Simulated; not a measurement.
# Se2Gd, PBE: a self-consistent calculation at fixed positions

Program: an electronic-structure code (development build), plane waves with its own PAW datasets. The cell is a crystal's, with a point defect. It was generated, and needn't be a real material.

## Input

Lengths are in Å, energies in eV and positions fractional. Keys for the starting density, mixing and convergence are left out.

```yaml
crystal:
  lattice:
    - [4.175026, -0.018403, -0.005223]
    - [-2.103451, 3.594344, 0.006937]
    - [-2.102536, 1.213535, 7.739731]
  atoms:
    - { symbol: Se, position: [0.245191, 0.776121, 0.680353] }
    - { symbol: Se, position: [0.76275, 0.219857, 0.298864] }
    - { symbol: Gd, position: [0.505515, 0.508122, 0.501755] }
kpoints:
  mp_grid: { grid: [5, 5, 3], shift: [0.5, 0.5, 0.0] }
magnetization:
  spin_polarized: false
scf:
  occupations: { method: fermi_dirac }
  lower_state_search: "off"
hamiltonian:
  pseudopotentials: { kind: paw }
  xc: pbe
basis:
  ecutwfc: 420
```

## Result

- Free energy: -20267.2214 eV per cell, -6755.7405 eV per atom (its zero depends on the PAW datasets)
- Energy extrapolated to zero smearing: -20266.8564 eV per cell
- Valence electrons: 50
- k-points at the start of the run: 38
- Spin: not polarised

Electrons near each atom are the smooth valence density's integral over a sphere (radii in Å: Se 1.40, Gd 1.40). The spheres may overlap, only waves up to 11 Å⁻¹ are summed, and the values aren't ionic charges.

| Atom | Electrons |
|---|---|
| Se 1 | 15.02 |
| Se 2 | 14.93 |
| Gd 3 | 15.88 |

Long-wave Fourier components of the smooth valence density, as its integral over the cell times exp(-iG·r), in electrons:

| h k l | d, Å | Re | Im |
|---|---|---|---|
| 0 0 1 | 7.736 | -27.0 | -0.54 |
| 0 0 2 | 3.868 | -5.52 | -2.67 |
| 1 -1 -1 | 3.580 | -8.53 | -0.67 |
| 1 0 0 | 3.551 | -10.5 | 0.35 |
| 0 1 0 | 3.542 | -7.56 | 0.69 |
| 1 -1 0 | 3.454 | -11.4 | 1.07 |
| 1 0 -1 | 3.434 | -10.7 | 1.75 |
| 0 1 1 | 3.428 | -11.5 | -2.53 |
| 1 -1 -2 | 3.077 | 29.7 | -2.81 |
| 1 0 1 | 3.054 | 30.6 | 0.33 |
| 0 1 -1 | 3.046 | 29.3 | -1.42 |
| 1 -1 1 | 2.851 | 2.00 | 0.26 |
| 1 0 -2 | 2.843 | 3.27 | -1.95 |
| 0 1 2 | 2.841 | 1.28 | 2.36 |

This state isn't known to be the ground state.
